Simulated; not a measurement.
# Mo2S4, r2SCAN: a self-consistent calculation at fixed positions

Program: an electronic-structure code (development build), plane waves with its own PAW datasets. The cell matches entry 1531960 of the Crystallography Open Database, at 0.992 times its volume per atom.

## Input

Lengths are in Å, energies in eV and positions fractional. Keys for the starting density, mixing and convergence are left out.

```yaml
crystal:
  lattice:
    - [3.16034472, 0.0, 0.0]
    - [-1.58017236, 2.73693432, 0.0]
    - [0.0, 0.0, 12.29034027]
  atoms:
    - { symbol: Mo, position: [0.3333, 0.6667, 0.25] }
    - { symbol: Mo, position: [0.6666, 0.3333, 0.75] }
    - { symbol: S, position: [0.3333, 0.6667, 0.623] }
    - { symbol: S, position: [0.6666, 0.3333, 0.123] }
    - { symbol: S, position: [0.3333, 0.6667, 0.877] }
    - { symbol: S, position: [0.6667, 0.3334, 0.377] }
kpoints:
  mp_grid: { grid: [7, 7, 2], shift: [0.0, 0.0, 0.5] }
magnetization:
  spin_polarized: false
scf:
  occupations: { method: gaussian, width: 0.0184 }
  lower_state_search: "off"
hamiltonian:
  pseudopotentials: { kind: paw }
  xc: r2scan
basis:
  ecutwfc: 500
```

## Result

- Free energy: -13564.2757 eV per cell, -2260.7126 eV per atom (its zero depends on the PAW datasets)
- Energy extrapolated to zero smearing: -13564.2757 eV per cell
- Valence electrons: 52
- k-points at the start of the run: 49
- Spin: not polarised

Electrons near each atom are the smooth valence density's integral over a sphere (radii in Å: Mo 1.40, S 1.32). The spheres may overlap, only waves up to 11 Å⁻¹ are summed, and the values aren't ionic charges.

| Atom | Electrons |
|---|---|
| Mo 1 | 12.94 |
| Mo 2 | 12.94 |
| S 3 | 5.51 |
| S 4 | 5.51 |
| S 5 | 5.51 |
| S 6 | 5.51 |

Long-wave Fourier components of the smooth valence density, as its integral over the cell times exp(-iG·r), in electrons:

| h k l | d, Å | Re | Im |
|---|---|---|---|
| 0 0 2 | 6.145 | -23.2 | 0.00 |
| 0 0 4 | 3.073 | 5.00 | 0.00 |
| 1 0 0 | 2.737 | -11.4 | 0.00 |
| 1 -1 0 | 2.737 | -11.4 | 0.00 |
| 0 1 0 | 2.737 | -11.4 | 0.00 |
| 1 0 1 | 2.671 | -6.59 | 0.00 |
| 1 0 -1 | 2.671 | 6.59 | 0.00 |
| 1 -1 1 | 2.671 | 6.59 | 0.00 |
| 1 -1 -1 | 2.671 | -6.59 | 0.00 |
| 0 1 1 | 2.671 | 6.59 | 0.00 |
| 0 1 -1 | 2.671 | -6.59 | 0.00 |
| 1 0 2 | 2.500 | 6.07 | 0.00 |
| 1 0 -2 | 2.500 | 6.07 | 0.00 |
| 1 -1 2 | 2.500 | 6.07 | 0.00 |

This state isn't known to be the ground state.
